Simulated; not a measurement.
# VCu3Se4, LDA with spin-orbit coupling: a self-consistent calculation at fixed positions

Program: an electronic-structure code (development build), plane waves with its own PAW datasets. The cell is a known structure type with other elements put in, at an estimated volume. It was generated, and needn't be a real material.

## Input

Lengths are in Å, energies in eV and positions fractional. Keys for the starting density, mixing and convergence are left out.

```yaml
crystal:
  lattice:
    - [5.583222, 0.0, 0.0]
    - [0.0, 5.583222, 0.0]
    - [0.0, 0.0, 5.583222]
  atoms:
    - { symbol: V, position: [0.0, 0.0, 0.0], spin: 2, spin_axis: [0.0, 0.0, 1.0] }
    - { symbol: Cu, position: [0.5, 0.0, 0.0], spin: 1, spin_axis: [0.0, 0.0, 1.0] }
    - { symbol: Cu, position: [0.0, 0.5, 0.0], spin: 1, spin_axis: [0.0, 0.0, 1.0] }
    - { symbol: Cu, position: [0.0, 0.0, 0.5], spin: 1, spin_axis: [0.0, 0.0, 1.0] }
    - { symbol: Se, position: [0.235, 0.235, 0.235] }
    - { symbol: Se, position: [0.235, 0.765, 0.765] }
    - { symbol: Se, position: [0.765, 0.765, 0.235] }
    - { symbol: Se, position: [0.765, 0.235, 0.765] }
kpoints:
  mp_grid: { grid: [3, 3, 3], shift: [0.0, 0.0, 0.0] }
magnetization:
  noncollinear: true
  spin_orbit: true
scf:
  occupations: { method: fermi_dirac, width: 0.0124 }
hamiltonian:
  pseudopotentials: { kind: paw_fr }
  xc: lda
basis:
  ecutwfc: 420
```

## Result

- Free energy: -44065.7859 eV per cell, -5508.2232 eV per atom (its zero depends on the PAW datasets)
- Energy extrapolated to zero smearing: -44065.7859 eV per cell
- Valence electrons: 134
- k-points at the start of the run: 7
- Spin: spinor wavefunctions, with every site's spin moment under 0.01 μB

Electrons near each atom are the smooth valence density's integral over a sphere (radii in Å: V 1.40, Cu 1.40, Se 1.40). The spheres may overlap, only waves up to 11 Å⁻¹ are summed, and the values aren't ionic charges.

| Atom | Electrons |
|---|---|
| V 1 | 12.77 |
| Cu 2 | 18.75 |
| Cu 3 | 18.75 |
| Cu 4 | 18.75 |
| Se 5 | 15.21 |
| Se 6 | 15.21 |
| Se 7 | 15.21 |
| Se 8 | 15.21 |

Long-wave Fourier components of the smooth valence density, as its integral over the cell times exp(-iG·r), in electrons:

| h k l | d, Å | Re | Im |
|---|---|---|---|
| 0 0 1 | 5.583 | 33.9 | 0.00 |
| 0 1 0 | 5.583 | 33.9 | 0.00 |
| 1 0 0 | 5.583 | 33.9 | 0.00 |
| 0 1 1 | 3.948 | -5.82 | 0.00 |
| 0 1 -1 | 3.948 | -5.82 | 0.00 |
| 1 0 1 | 3.948 | -5.82 | 0.00 |
| 1 0 -1 | 3.948 | -5.82 | 0.00 |
| 1 1 0 | 3.948 | -5.82 | 0.00 |
| 1 -1 0 | 3.948 | -5.82 | 0.00 |
| 1 1 1 | 3.224 | -36.2 | 44.8 |
| 1 1 -1 | 3.224 | -36.2 | -44.8 |
| 1 -1 1 | 3.224 | -36.2 | -44.8 |
| 1 -1 -1 | 3.224 | -36.2 | 44.8 |
| 0 0 2 | 2.792 | 9.38 | 0.00 |

This state isn't known to be the ground state.
